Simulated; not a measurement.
# As2I6, a composed functional: a self-consistent calculation at fixed positions

Program: an electronic-structure code (development build), plane waves with its own PAW datasets. The cell is strained, with displaced atoms. It was generated, and needn't be a real material.

## Input

Lengths are in Å, energies in eV and positions fractional. Keys for the starting density, mixing and convergence are left out.

```yaml
crystal:
  lattice:
    - [3.505442, 6.096484, 0.009811]
    - [-3.523956, 6.107173, 0.004733]
    - [0.011205, -4.059561, 6.984459]
  atoms:
    - { symbol: As, position: [0.19034, 0.204965, 0.585638] }
    - { symbol: As, position: [0.800945, 0.799197, 0.389549] }
    - { symbol: I, position: [0.426267, 0.071826, 0.250523] }
    - { symbol: I, position: [0.735925, 0.429162, 0.246168] }
    - { symbol: I, position: [0.067371, 0.743205, 0.250515] }
    - { symbol: I, position: [0.560494, 0.939821, 0.752064] }
    - { symbol: I, position: [0.247795, 0.586415, 0.768124] }
    - { symbol: I, position: [0.940542, 0.257596, 0.760147] }
kpoints:
  mp_grid: { grid: [3, 3, 3], shift: [0.0, 0.0, 0.5] }
magnetization:
  spin_polarized: false
scf:
  occupations: { method: fermi_dirac }
  lower_state_search: "off"
hamiltonian:
  pseudopotentials: { kind: paw }
  xc: { exchange: b88, correlation: lda }
basis:
  ecutwfc: 420
```

## Result

- Free energy: -55381.5548 eV per cell, -6922.6944 eV per atom (its zero depends on the PAW datasets)
- Energy extrapolated to zero smearing: -55381.5548 eV per cell
- Valence electrons: 132
- k-points at the start of the run: 14
- Spin: not polarised

Electrons near each atom are the smooth valence density's integral over a sphere (radii in Å: As 1.40, I 1.40). The spheres may overlap, only waves up to 11 Å⁻¹ are summed, and the values aren't ionic charges.

| Atom | Electrons |
|---|---|
| As 1 | 13.99 |
| As 2 | 14.15 |
| I 3 | 15.17 |
| I 4 | 15.14 |
| I 5 | 15.21 |
| I 6 | 15.15 |
| I 7 | 15.12 |
| I 8 | 15.15 |

Long-wave Fourier components of the smooth valence density, as its integral over the cell times exp(-iG·r), in electrons:

| h k l | d, Å | Re | Im |
|---|---|---|---|
| 0 0 1 | 6.989 | -19.0 | -1.75 |
| 0 1 0 | 5.856 | 7.34 | 0.18 |
| 1 1 -1 | 5.855 | 7.13 | 0.54 |
| 1 0 0 | 5.846 | 8.08 | -1.55 |
| 1 1 0 | 5.279 | -24.5 | -0.66 |
| 0 1 -1 | 5.272 | -25.1 | 0.55 |
| 1 0 -1 | 5.256 | -25.8 | -1.01 |
| 1 0 1 | 3.976 | 11.6 | 0.92 |
| 0 1 1 | 3.975 | 8.85 | 1.20 |
| 1 1 -2 | 3.971 | 12.2 | -1.64 |
| 1 2 -1 | 3.526 | -8.19 | -1.46 |
| 2 1 -1 | 3.516 | -14.7 | -2.03 |
| 1 -1 0 | 3.515 | -13.3 | -1.12 |
| 0 0 2 | 3.495 | -60.7 | 5.01 |

This state isn't known to be the ground state.
